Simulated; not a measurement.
# Au3Sb8, r2SCAN: a self-consistent calculation at fixed positions

Program: an electronic-structure code (development build), plane waves with its own PAW datasets. The cell is a crystal's, with a point defect. It was generated, and needn't be a real material.

## Input

Lengths are in Å, energies in eV and positions fractional. Keys for the starting density, mixing and convergence are left out.

```yaml
crystal:
  lattice:
    - [6.986219, -0.038037, -0.008724]
    - [-0.038037, 6.786616, -0.000694]
    - [-0.008724, -0.000694, 6.507332]
  atoms:
    - { symbol: Au, position: [0.493786, 0.003893, 0.522323] }
    - { symbol: Au, position: [0.477386, 0.499105, 0.990459] }
    - { symbol: Au, position: [0.988502, 0.512388, 0.465741] }
    - { symbol: Sb, position: [0.389338, 0.389859, 0.395192] }
    - { symbol: Sb, position: [0.123625, 0.5837, 0.856578] }
    - { symbol: Sb, position: [0.897728, 0.113618, 0.595599] }
    - { symbol: Sb, position: [0.589469, 0.904784, 0.082846] }
    - { symbol: Sb, position: [0.61767, 0.637099, 0.671757] }
    - { symbol: Sb, position: [0.874053, 0.369151, 0.095168] }
    - { symbol: Sb, position: [0.119809, 0.88774, 0.384969] }
    - { symbol: Sb, position: [0.370736, 0.109956, 0.927957] }
kpoints:
  mp_grid: { grid: [3, 3, 3], shift: [0.5, 0.5, 0.5] }
magnetization:
  spin_polarized: false
scf:
  occupations: { method: fermi_dirac, width: 0.0116 }
  lower_state_search: "off"
hamiltonian:
  pseudopotentials: { kind: paw }
  xc: r2scan
basis:
  ecutwfc: 500
```

## Result

- Free energy: -91479.5153 eV per cell, -8316.3196 eV per atom (its zero depends on the PAW datasets)
- Energy extrapolated to zero smearing: -91479.5141 eV per cell
- Valence electrons: 177
- k-points at the start of the run: 14
- Spin: not polarised

Electrons near each atom are the smooth valence density's integral over a sphere (radii in Å: Au 1.40, Sb 1.40). The spheres may overlap, only waves up to 11 Å⁻¹ are summed, and the values aren't ionic charges.

| Atom | Electrons |
|---|---|
| Au 1 | 17.83 |
| Au 2 | 18.05 |
| Au 3 | 17.90 |
| Sb 4 | 13.00 |
| Sb 5 | 13.08 |
| Sb 6 | 13.05 |
| Sb 7 | 13.29 |
| Sb 8 | 13.13 |
| Sb 9 | 13.03 |
| Sb 10 | 13.10 |
| Sb 11 | 13.33 |

Long-wave Fourier components of the smooth valence density, as its integral over the cell times exp(-iG·r), in electrons:

| h k l | d, Å | Re | Im |
|---|---|---|---|
| 1 0 0 | 6.986 | -18.3 | -4.96 |
| 0 1 0 | 6.786 | -15.1 | -1.68 |
| 0 0 1 | 6.507 | -11.5 | 4.12 |
| 1 -1 0 | 4.895 | -17.0 | 2.41 |
| 1 1 0 | 4.841 | -16.5 | -1.72 |
| 1 0 -1 | 4.768 | -19.5 | 4.84 |
| 1 0 1 | 4.755 | -24.2 | -6.23 |
| 0 1 -1 | 4.697 | -9.64 | -1.10 |
| 0 1 1 | 4.696 | -20.7 | -4.84 |
| 1 -1 -1 | 3.915 | 12.6 | -0.43 |
| 1 -1 1 | 3.909 | -0.91 | 9.23 |
| 1 1 -1 | 3.888 | 1.40 | -1.54 |
| 1 1 1 | 3.880 | 5.65 | -6.30 |
| 2 0 0 | 3.493 | 48.7 | 7.05 |

This state isn't known to be the ground state.
